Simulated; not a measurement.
# TiS2Li, a composed functional: a self-consistent calculation at fixed positions

Program: an electronic-structure code (development build), plane waves with its own PAW datasets. The cell is strained, with displaced atoms. It was generated, and needn't be a real material.

## Input

Lengths are in Å, energies in eV and positions fractional. Keys for the starting density, mixing and convergence are left out.

```yaml
crystal:
  lattice:
    - [1.668289, 2.819145, -0.060086]
    - [-1.765782, 2.875432, -0.003081]
    - [-0.101979, -0.065241, 6.360195]
  atoms:
    - { symbol: Ti, position: [0.953328, 0.995175, 0.994063] }
    - { symbol: S, position: [0.359423, 0.354319, 0.236415] }
    - { symbol: S, position: [0.651324, 0.676372, 0.762852] }
    - { symbol: Li, position: [0.016772, 0.97874, 0.493323] }
kpoints:
  mp_grid: { grid: [6, 6, 3], shift: [0.0, 0.0, 0.5] }
magnetization:
  spin_polarized: false
scf:
  occupations: { method: fermi_dirac }
  lower_state_search: "off"
hamiltonian:
  pseudopotentials: { kind: paw }
  xc: { exchange: { rpbe: 0.18, b88: 0.82 }, correlation: lyp }
basis:
  ecutwfc: 420
```

## Result

- Free energy: -4529.5097 eV per cell, -1132.3774 eV per atom (its zero depends on the PAW datasets)
- Energy extrapolated to zero smearing: -4529.4698 eV per cell
- Valence electrons: 27
- k-points at the start of the run: 56
- Spin: not polarised

Electrons near each atom are the smooth valence density's integral over a sphere (radii in Å: Ti 1.40, S 1.32, Li 1.40). The spheres may overlap, only waves up to 11 Å⁻¹ are summed, and the values aren't ionic charges.

| Atom | Electrons |
|---|---|
| Ti 1 | 11.15 |
| S 2 | 5.51 |
| S 3 | 5.56 |
| Li 4 | 2.83 |

Long-wave Fourier components of the smooth valence density, as its integral over the cell times exp(-iG·r), in electrons:

| h k l | d, Å | Re | Im |
|---|---|---|---|
| 0 0 1 | 6.356 | 8.75 | 0.28 |
| 0 0 2 | 3.178 | 3.60 | 0.71 |
| 0 1 0 | 2.984 | 6.31 | 0.75 |
| 1 0 0 | 2.895 | 5.52 | 1.98 |
| 1 1 0 | 2.846 | 6.75 | 2.53 |
| 0 1 1 | 2.719 | 1.00 | 0.53 |
| 0 1 -1 | 2.683 | 8.39 | -0.55 |
| 1 0 -1 | 2.675 | 7.89 | 1.84 |
| 1 1 -1 | 2.619 | 0.58 | 2.43 |
| 1 0 1 | 2.597 | 1.00 | 2.34 |
| 1 1 1 | 2.576 | 7.81 | 1.69 |
| 0 1 2 | 2.194 | 7.76 | 0.82 |
| 1 0 -2 | 2.183 | 8.55 | 0.77 |
| 0 1 -2 | 2.157 | 8.37 | -0.32 |

This state isn't known to be the ground state.
